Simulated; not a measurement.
# PtRb2Cl6, BLYP: a self-consistent calculation at fixed positions

Program: an electronic-structure code (development build), plane waves with its own PAW datasets. The cell is a known structure type with other elements put in, then strained and with its atoms displaced. It was generated, and needn't be a real material.

## Input

Lengths are in Å, energies in eV and positions fractional. Keys for the starting density, mixing and convergence are left out.

```yaml
crystal:
  lattice:
    - [0.125536, 4.944354, 5.214676]
    - [5.079732, 0.125349, 5.214862]
    - [5.191837, 5.056644, 0.013245]
  atoms:
    - { symbol: Pt, position: [0.013835, 0.022341, 0.988389] }
    - { symbol: Rb, position: [0.270584, 0.254946, 0.248771] }
    - { symbol: Rb, position: [0.77541, 0.753366, 0.747271] }
    - { symbol: Cl, position: [0.79208, 0.227514, 0.225429] }
    - { symbol: Cl, position: [0.222494, 0.775382, 0.23558] }
    - { symbol: Cl, position: [0.263735, 0.765893, 0.746039] }
    - { symbol: Cl, position: [0.753089, 0.258491, 0.756524] }
    - { symbol: Cl, position: [0.223241, 0.245127, 0.753429] }
    - { symbol: Cl, position: [0.753148, 0.756622, 0.228981] }
kpoints:
  mp_grid: { grid: [3, 3, 3], shift: [0.0, 0.0, 0.5] }
magnetization:
  spin_polarized: false
scf:
  occupations: { method: fermi_dirac, width: 0.0954 }
  lower_state_search: "off"
hamiltonian:
  pseudopotentials: { kind: paw }
  xc: blyp
basis:
  ecutwfc: 420
```

## Result

- Free energy: -25626.4271 eV per cell, -2847.3808 eV per atom (its zero depends on the PAW datasets)
- Energy extrapolated to zero smearing: -25626.4266 eV per cell
- Valence electrons: 78
- k-points at the start of the run: 14
- Spin: not polarised

Electrons near each atom are the smooth valence density's integral over a sphere (radii in Å: Pt 1.40, Rb 1.40, Cl 1.28). The spheres may overlap, only waves up to 11 Å⁻¹ are summed, and the values aren't ionic charges.

| Atom | Electrons |
|---|---|
| Pt 1 | 17.02 |
| Rb 2 | 7.43 |
| Rb 3 | 7.43 |
| Cl 4 | 6.27 |
| Cl 5 | 6.27 |
| Cl 6 | 6.15 |
| Cl 7 | 6.18 |
| Cl 8 | 6.26 |
| Cl 9 | 6.11 |

Long-wave Fourier components of the smooth valence density, as its integral over the cell times exp(-iG·r), in electrons:

| h k l | d, Å | Re | Im |
|---|---|---|---|
| 1 1 1 | 5.958 | 18.2 | -2.18 |
| 0 0 1 | 5.938 | 17.8 | 1.25 |
| 1 0 0 | 5.758 | 18.7 | -1.30 |
| 0 1 0 | 5.757 | 17.5 | -2.06 |
| 1 1 0 | 5.208 | 12.5 | -3.94 |
| 0 1 1 | 5.069 | 12.8 | -2.36 |
| 1 0 1 | 4.934 | 12.6 | 0.87 |
| 1 2 1 | 3.637 | 13.3 | -7.14 |
| 1 0 -1 | 3.628 | 13.9 | -1.03 |
| 1 1 2 | 3.622 | 13.7 | -1.35 |
| 2 1 1 | 3.586 | 13.0 | -10.3 |
| 0 1 -1 | 3.577 | 13.4 | -1.95 |
| 1 -1 0 | 3.454 | 13.7 | 0.22 |
| 2 2 1 | 3.135 | 11.1 | -4.74 |

This state isn't known to be the ground state.
